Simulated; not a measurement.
# Ag2S4Al2, a composed functional: a self-consistent calculation at fixed positions

Program: an electronic-structure code (development build), plane waves with its own PAW datasets. The cell is a known structure type with other elements put in, at an estimated volume. It was generated, and needn't be a real material.

## Input

Lengths are in Å, energies in eV and positions fractional. Keys for the starting density, mixing and convergence are left out.

```yaml
crystal:
  lattice:
    - [0.0, 5.812259, 0.0]
    - [5.812259, 0.0, 0.0]
    - [2.906129, 2.906129, -5.24528]
  atoms:
    - { symbol: Ag, position: [0.0, 0.0, 0.0] }
    - { symbol: Ag, position: [0.75, 0.25, 0.5] }
    - { symbol: S, position: [0.375, 0.395, 0.75] }
    - { symbol: S, position: [0.605, 0.125, 0.25] }
    - { symbol: S, position: [0.875, 0.855, 0.75] }
    - { symbol: S, position: [0.145, 0.625, 0.25] }
    - { symbol: Al, position: [0.5, 0.5, 0.0] }
    - { symbol: Al, position: [0.25, 0.75, 0.5] }
kpoints:
  mp_grid: { grid: [2, 2, 2], shift: [0, 0, 0] }
magnetization:
  spin_polarized: false
scf:
  occupations: { method: cold, width: 0.2348 }
hamiltonian:
  pseudopotentials: { kind: paw }
  xc:
    exchange: pbe
    correlation: pbe
    exx: { coeff: 0.234, omega: 0.17 }
basis:
  ecutwfc: 420
```

## Result

The hybrid ran on the mesh above. Its free energy and density were then corrected to a 4×4×4 mesh, by adding the change that a PBE run showed between the two meshes.

- Free energy: -19879.5134 eV per cell, -2484.9392 eV per atom (its zero depends on the PAW datasets)
- Valence electrons: 68
- k-points at the start of the run: 4
- Spin: not polarised

Electrons near each atom are the smooth valence density's integral over a sphere (radii in Å: Ag 1.40, S 1.32, Al 1.40). The spheres may overlap, only waves up to 11 Å⁻¹ are summed, and the values aren't ionic charges.

| Atom | Electrons |
|---|---|
| Ag 1 | 18.13 |
| Ag 2 | 18.13 |
| S 3 | 5.44 |
| S 4 | 5.44 |
| S 5 | 5.44 |
| S 6 | 5.44 |
| Al 7 | 2.10 |
| Al 8 | 2.10 |

Long-wave Fourier components of the smooth valence density, as its integral over the cell times exp(-iG·r), in electrons:

| h k l | d, Å | Re | Im |
|---|---|---|---|
| 0 1 0 | 5.084 | 13.9 | -13.9 |
| 0 1 1 | 5.084 | 13.9 | 13.9 |
| 1 0 0 | 5.084 | 13.9 | 13.9 |
| 1 0 1 | 5.084 | 13.9 | -13.9 |
| 1 1 0 | 3.235 | 27.8 | 11.9 |
| 1 -1 1 | 3.235 | 27.8 | 11.9 |
| 1 -1 -1 | 3.235 | 27.8 | -11.9 |
| 1 1 2 | 3.235 | 27.8 | -11.9 |
| 0 1 2 | 2.996 | 12.8 | -12.8 |
| 0 1 -1 | 2.996 | 12.8 | 12.8 |
| 1 0 2 | 2.996 | 12.8 | 12.8 |
| 1 0 -1 | 2.996 | 12.8 | -12.8 |
| 0 2 1 | 2.906 | 15.7 | 0.00 |
| 2 0 1 | 2.906 | 15.7 | 0.00 |

This state isn't known to be the ground state.
